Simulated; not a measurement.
# CaPd5, PBEsol: a self-consistent calculation at fixed positions

Program: an electronic-structure code (development build), plane waves with its own PAW datasets. The cell matches entry 1527060 of the Crystallography Open Database, at 0.977 times its volume per atom.

## Input

Lengths are in Å, energies in eV and positions fractional. Keys for the starting density, mixing and convergence are left out.

```yaml
crystal:
  lattice:
    - [2.553939, 4.423549, 0.0]
    - [-2.553939, 4.423549, 0.0]
    - [0.0, 0.0, 4.191893]
  atoms:
    - { symbol: Ca, position: [0.0, 0.0, 0.0] }
    - { symbol: Pd, position: [0.5, 0.5, 0.5] }
    - { symbol: Pd, position: [0.5, 0.0, 0.5] }
    - { symbol: Pd, position: [0.0, 0.5, 0.5] }
    - { symbol: Pd, position: [0.3333, 0.3334, 0.0] }
    - { symbol: Pd, position: [0.6666, 0.6667, 0.0] }
kpoints:
  mp_grid: { grid: [4, 4, 4], shift: [0.0, 0.0, 0.0] }
magnetization:
  spin_polarized: false
scf:
  occupations: { method: fermi_dirac }
  lower_state_search: "off"
hamiltonian:
  pseudopotentials: { kind: paw }
  xc: pbesol
basis:
  ecutwfc: 420
```

## Result

- Free energy: -36328.4726 eV per cell, -6054.7454 eV per atom (its zero depends on the PAW datasets)
- Energy extrapolated to zero smearing: -36328.4117 eV per cell
- Valence electrons: 100
- k-points at the start of the run: 21
- Spin: not polarised

Electrons near each atom are the smooth valence density's integral over a sphere (radii in Å: Ca 1.40, Pd 1.40). The spheres may overlap, only waves up to 11 Å⁻¹ are summed, and the values aren't ionic charges.

| Atom | Electrons |
|---|---|
| Ca 1 | 8.54 |
| Pd 2 | 17.69 |
| Pd 3 | 17.69 |
| Pd 4 | 17.69 |
| Pd 5 | 17.63 |
| Pd 6 | 17.63 |

Long-wave Fourier components of the smooth valence density, as its integral over the cell times exp(-iG·r), in electrons:

| h k l | d, Å | Re | Im |
|---|---|---|---|
| 0 1 0 | 4.424 | -21.8 | 0.00 |
| 1 0 0 | 4.424 | -21.8 | 0.00 |
| 1 1 0 | 4.423 | -21.8 | 0.00 |
| 0 0 1 | 4.192 | -7.06 | 0.00 |
| 0 1 1 | 3.043 | 5.64 | 0.00 |
| 0 1 -1 | 3.043 | 5.64 | 0.00 |
| 1 0 1 | 3.043 | 5.64 | 0.00 |
| 1 0 -1 | 3.043 | 5.64 | 0.00 |
| 1 1 1 | 3.043 | 5.65 | 0.00 |
| 1 1 -1 | 3.043 | 5.65 | 0.00 |
| 1 -1 0 | 2.554 | 14.7 | 0.01 |
| 1 2 0 | 2.554 | 14.7 | -0.01 |
| 2 1 0 | 2.554 | 14.7 | 0.01 |
| 0 2 0 | 2.212 | 21.0 | 0.01 |

This state isn't known to be the ground state.
